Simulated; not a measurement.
# Ni6Mn6N6Be10S10, a composed functional: a self-consistent calculation at fixed positions

Program: an electronic-structure code (development build), plane waves with its own PAW datasets. The cell is a stack of two films. It was generated, and needn't be a real material.

## Input

Lengths are in Å, energies in eV and positions fractional. Keys for the starting density, mixing and convergence are left out.

```yaml
crystal:
  lattice:
    - [3.231565, -0.032834, 0.037767]
    - [0.032834, -3.228172, -0.115933]
    - [0.56935, 1.747728, 49.065889]
  atoms:
    - { symbol: Ni, position: [0.412647, 0.068928, 0.086913] }
    - { symbol: Ni, position: [0.399681, 0.078842, 0.211787] }
    - { symbol: Ni, position: [0.379724, 0.078332, 0.337513] }
    - { symbol: Ni, position: [0.89391, 0.566201, 0.110861] }
    - { symbol: Ni, position: [0.882591, 0.58509, 0.237587] }
    - { symbol: Ni, position: [0.906213, 0.560251, 0.362812] }
    - { symbol: Mn, position: [0.400357, 0.05501, 0.014163] }
    - { symbol: Mn, position: [0.377533, 0.055419, 0.14008] }
    - { symbol: Mn, position: [0.384596, 0.083821, 0.267363] }
    - { symbol: Mn, position: [0.883551, 0.570652, 0.05479] }
    - { symbol: Mn, position: [0.911948, 0.573842, 0.179882] }
    - { symbol: Mn, position: [0.887148, 0.558663, 0.309719] }
    - { symbol: "N", position: [0.409966, 0.072182, 0.050131] }
    - { symbol: "N", position: [0.381773, 0.099631, 0.175613] }
    - { symbol: "N", position: [0.401083, 0.078268, 0.30312] }
    - { symbol: "N", position: [0.91426, 0.588441, 0.021696] }
    - { symbol: "N", position: [0.901712, 0.583981, 0.145804] }
    - { symbol: "N", position: [0.882913, 0.572059, 0.272] }
    - { symbol: Be, position: [0.661188, 0.410665, 0.398987] }
    - { symbol: Be, position: [0.159108, 0.921916, 0.460655] }
    - { symbol: Be, position: [0.637596, 0.413279, 0.522153] }
    - { symbol: Be, position: [0.15848, 0.878132, 0.582482] }
    - { symbol: Be, position: [0.648608, 0.403376, 0.644024] }
    - { symbol: Be, position: [0.139527, 0.909687, 0.70474] }
    - { symbol: Be, position: [0.645701, 0.408212, 0.764134] }
    - { symbol: Be, position: [0.1661, 0.896837, 0.825862] }
    - { symbol: Be, position: [0.627683, 0.400815, 0.886355] }
    - { symbol: Be, position: [0.164968, 0.922646, 0.947857] }
    - { symbol: S, position: [0.6412, 0.90263, 0.429906] }
    - { symbol: S, position: [0.170742, 0.413165, 0.490369] }
    - { symbol: S, position: [0.651311, 0.899741, 0.552534] }
    - { symbol: S, position: [0.184043, 0.39234, 0.613022] }
    - { symbol: S, position: [0.634894, 0.900722, 0.672923] }
    - { symbol: S, position: [0.162276, 0.380636, 0.734575] }
    - { symbol: S, position: [0.645156, 0.879618, 0.793739] }
    - { symbol: S, position: [0.127622, 0.395315, 0.855048] }
    - { symbol: S, position: [0.650823, 0.890729, 0.91802] }
    - { symbol: S, position: [0.154016, 0.404474, 0.97848] }
kpoints:
  mp_grid: { grid: [6, 6, 1], shift: [0.5, 0.5, 0.5] }
magnetization:
  spin_polarized: false
scf:
  occupations: { method: fermi_dirac }
  lower_state_search: "off"
hamiltonian:
  pseudopotentials: { kind: paw }
  xc: { exchange: { b88: 0.43, rpw86: 0.57 }, correlation: pbe }
basis:
  ecutwfc: 420
```

## Result

- Free energy: -71029.1600 eV per cell, -1869.1884 eV per atom (its zero depends on the PAW datasets)
- Energy extrapolated to zero smearing: -71028.6350 eV per cell
- Valence electrons: 308
- k-points at the start of the run: 18
- Spin: not polarised

Electrons near each atom are the smooth valence density's integral over a sphere (radii in Å: Ni 1.38, Mn 1.40, N 1.02, Be 1.31, S 1.32). The spheres may overlap, only waves up to 11 Å⁻¹ are summed, and the values aren't ionic charges.

| Atom | Electrons |
|---|---|
| Ni 1 | 18.00 |
| Ni 2 | 17.99 |
| Ni 3 | 18.22 |
| Ni 4 | 18.23 |
| Ni 5 | 18.23 |
| Ni 6 | 17.50 |
| Mn 7 | 14.95 |
| Mn 8 | 15.09 |
| Mn 9 | 14.98 |
| Mn 10 | 15.30 |
| Mn 11 | 15.20 |
| Mn 12 | 14.82 |
| N 13 | 4.97 |
| N 14 | 5.02 |
| N 15 | 5.07 |
| N 16 | 4.98 |
| N 17 | 5.15 |
| N 18 | 5.00 |
| Be 19 | 1.89 |
| Be 20 | 2.04 |
| Be 21 | 1.93 |
| Be 22 | 1.99 |
| Be 23 | 2.07 |
| Be 24 | 1.99 |
| Be 25 | 2.14 |
| Be 26 | 1.99 |
| Be 27 | 1.88 |
| Be 28 | 2.05 |
| S 29 | 5.47 |
| S 30 | 5.48 |
| S 31 | 5.50 |
| S 32 | 5.48 |
| S 33 | 5.50 |
| S 34 | 5.53 |
| S 35 | 5.49 |
| S 36 | 5.50 |
| S 37 | 5.48 |
| S 38 | 5.46 |

Long-wave Fourier components of the smooth valence density, as its integral over the cell times exp(-iG·r), in electrons:

| h k l | d, Å | Re | Im |
|---|---|---|---|
| 0 0 1 | 48.961 | 51.1 | -129 |
| 0 0 2 | 24.480 | -38.6 | -36.4 |
| 0 0 3 | 16.320 | 18.0 | -9.31 |
| 0 0 4 | 12.240 | -4.72 | -38.2 |
| 0 0 5 | 9.792 | -12.2 | -0.27 |
| 0 0 6 | 8.160 | 10.1 | -13.0 |
| 0 0 7 | 6.994 | -18.0 | -10.7 |
| 0 0 8 | 6.120 | 6.93 | 19.0 |
| 0 0 9 | 5.440 | 24.0 | -15.8 |
| 0 0 10 | 4.896 | -8.36 | -14.9 |
| 0 0 11 | 4.451 | 7.03 | 1.33 |
| 0 0 12 | 4.080 | 8.38 | -17.1 |
| 0 0 13 | 3.766 | -5.58 | -6.08 |
| 0 0 14 | 3.497 | 8.50 | -2.23 |

This state isn't known to be the ground state.
